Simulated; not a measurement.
# Ba2Cl2O2, PBE: a self-consistent calculation at fixed positions

Program: an electronic-structure code (development build), plane waves with its own PAW datasets. The cell is a known structure type with other elements put in, then strained and with its atoms displaced. It was generated, and needn't be a real material.

## Input

Lengths are in Å, energies in eV and positions fractional. Keys for the starting density, mixing and convergence are left out.

```yaml
crystal:
  lattice:
    - [4.510329, -0.001364, 0.018128]
    - [-0.001364, 4.568438, 0.017856]
    - [0.029922, 0.029473, 7.249069]
  atoms:
    - { symbol: Ba, position: [0.210538, 0.241628, 0.200868] }
    - { symbol: Ba, position: [0.726538, 0.768687, 0.8312] }
    - { symbol: Cl, position: [0.239825, 0.264485, 0.624874] }
    - { symbol: Cl, position: [0.724191, 0.733218, 0.330414] }
    - { symbol: O, position: [0.730129, 0.275402, 0.987886] }
    - { symbol: O, position: [0.250572, 0.778396, 0.021866] }
kpoints:
  mp_grid: { grid: [4, 4, 3], shift: [0.5, 0.0, 0.0] }
magnetization:
  spin_polarized: false
scf:
  occupations: { method: gaussian, width: 0.0141 }
  lower_state_search: "off"
hamiltonian:
  pseudopotentials: { kind: paw }
  xc: pbe
total_charge: -1
basis:
  ecutwfc: 420
```

## Result

- Free energy: -15194.5394 eV per cell, -2532.4232 eV per atom (its zero depends on the PAW datasets)
- Energy extrapolated to zero smearing: -15194.5387 eV per cell
- Valence electrons: 47
- k-points at the start of the run: 24
- Spin: not polarised

Electrons near each atom are the smooth valence density's integral over a sphere (radii in Å: Ba 1.40, Cl 1.28, O 0.95). The spheres may overlap, only waves up to 11 Å⁻¹ are summed, and the values aren't ionic charges.

| Atom | Electrons |
|---|---|
| Ba 1 | 7.44 |
| Ba 2 | 7.45 |
| Cl 3 | 6.26 |
| Cl 4 | 6.26 |
| O 5 | 5.53 |
| O 6 | 5.53 |

Long-wave Fourier components of the smooth valence density, as its integral over the cell times exp(-iG·r), in electrons:

| h k l | d, Å | Re | Im |
|---|---|---|---|
| 0 0 1 | 7.249 | 10.5 | -2.07 |
| 0 1 0 | 4.568 | 0.06 | -0.07 |
| 1 0 0 | 4.510 | -0.63 | 0.01 |
| 0 1 1 | 3.879 | 0.42 | 2.15 |
| 0 1 -1 | 3.851 | 1.58 | 1.70 |
| 1 0 1 | 3.844 | -3.15 | 1.04 |
| 1 0 -1 | 3.816 | 2.14 | 2.97 |
| 0 0 2 | 3.624 | 1.30 | 0.01 |
| 1 -1 0 | 3.211 | 6.13 | 0.44 |
| 1 1 0 | 3.208 | -5.89 | -3.21 |
| 1 1 1 | 2.946 | 8.55 | -0.58 |
| 1 -1 1 | 2.936 | -10.6 | -2.52 |
| 1 -1 -1 | 2.935 | -9.87 | -1.24 |
| 1 1 -1 | 2.922 | 12.1 | -1.27 |

This state isn't known to be the ground state.
